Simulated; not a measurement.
# Rh4Ge2Zr, PBE: a self-consistent calculation at fixed positions

Program: an electronic-structure code (development build), plane waves with its own PAW datasets. The cell is a known structure type with other elements put in, then strained and with its atoms displaced. It was generated, and needn't be a real material.

## Input

Lengths are in Å, energies in eV and positions fractional. Keys for the starting density, mixing and convergence are left out.

```yaml
crystal:
  lattice:
    - [4.652485, -0.01797, 0.174882]
    - [-2.341805, 4.175146, -0.046053]
    - [-2.106928, 1.459057, 6.3056]
  atoms:
    - { symbol: Rh, position: [0.748823, 0.191151, 0.347721] }
    - { symbol: Rh, position: [0.173341, 0.770999, 0.645162] }
    - { symbol: Rh, position: [0.93485, 0.07262, 0.784369] }
    - { symbol: Rh, position: [0.062757, 0.930324, 0.209247] }
    - { symbol: Ge, position: [0.615279, 0.371832, 0.899532] }
    - { symbol: Ge, position: [0.344304, 0.616555, 0.053126] }
    - { symbol: Zr, position: [0.485068, 0.495057, 0.495382] }
kpoints:
  mp_grid: { grid: [5, 5, 3], shift: [0.0, 0.0, 0.5] }
magnetization:
  spin_polarized: false
scf:
  occupations: { method: fermi_dirac }
  lower_state_search: "off"
hamiltonian:
  pseudopotentials: { kind: paw }
  xc: pbe
basis:
  ecutwfc: 420
```

## Result

- Free energy: -38386.0401 eV per cell, -5483.7200 eV per atom (its zero depends on the PAW datasets)
- Energy extrapolated to zero smearing: -38385.8899 eV per cell
- Valence electrons: 108
- k-points at the start of the run: 38
- Spin: not polarised

Electrons near each atom are the smooth valence density's integral over a sphere (radii in Å: Rh 1.40, Ge 1.40, Zr 1.40). The spheres may overlap, only waves up to 11 Å⁻¹ are summed, and the values aren't ionic charges.

| Atom | Electrons |
|---|---|
| Rh 1 | 16.08 |
| Rh 2 | 16.18 |
| Rh 3 | 16.10 |
| Rh 4 | 16.03 |
| Ge 5 | 12.89 |
| Ge 6 | 12.81 |
| Zr 7 | 10.02 |

Long-wave Fourier components of the smooth valence density, as its integral over the cell times exp(-iG·r), in electrons:

| h k l | d, Å | Re | Im |
|---|---|---|---|
| 0 0 1 | 6.365 | 1.14 | 2.77 |
| 0 1 0 | 4.053 | 6.19 | -0.28 |
| 1 0 0 | 4.013 | 7.62 | -0.90 |
| 1 -1 -1 | 3.938 | 7.75 | 0.70 |
| 0 1 1 | 3.846 | -6.49 | -3.98 |
| 1 -1 0 | 3.820 | 0.93 | -2.18 |
| 1 0 -1 | 3.628 | -5.32 | -4.63 |
| 1 0 1 | 3.202 | -1.40 | -0.62 |
| 0 0 2 | 3.183 | -9.52 | 2.56 |
| 0 1 -1 | 3.108 | -3.39 | 3.61 |
| 1 -1 -2 | 3.018 | -0.34 | 4.76 |
| 1 -1 1 | 2.864 | 8.68 | 3.68 |
| 0 1 2 | 2.844 | 2.20 | 2.99 |
| 1 0 -2 | 2.680 | 3.13 | 2.83 |

This state isn't known to be the ground state.
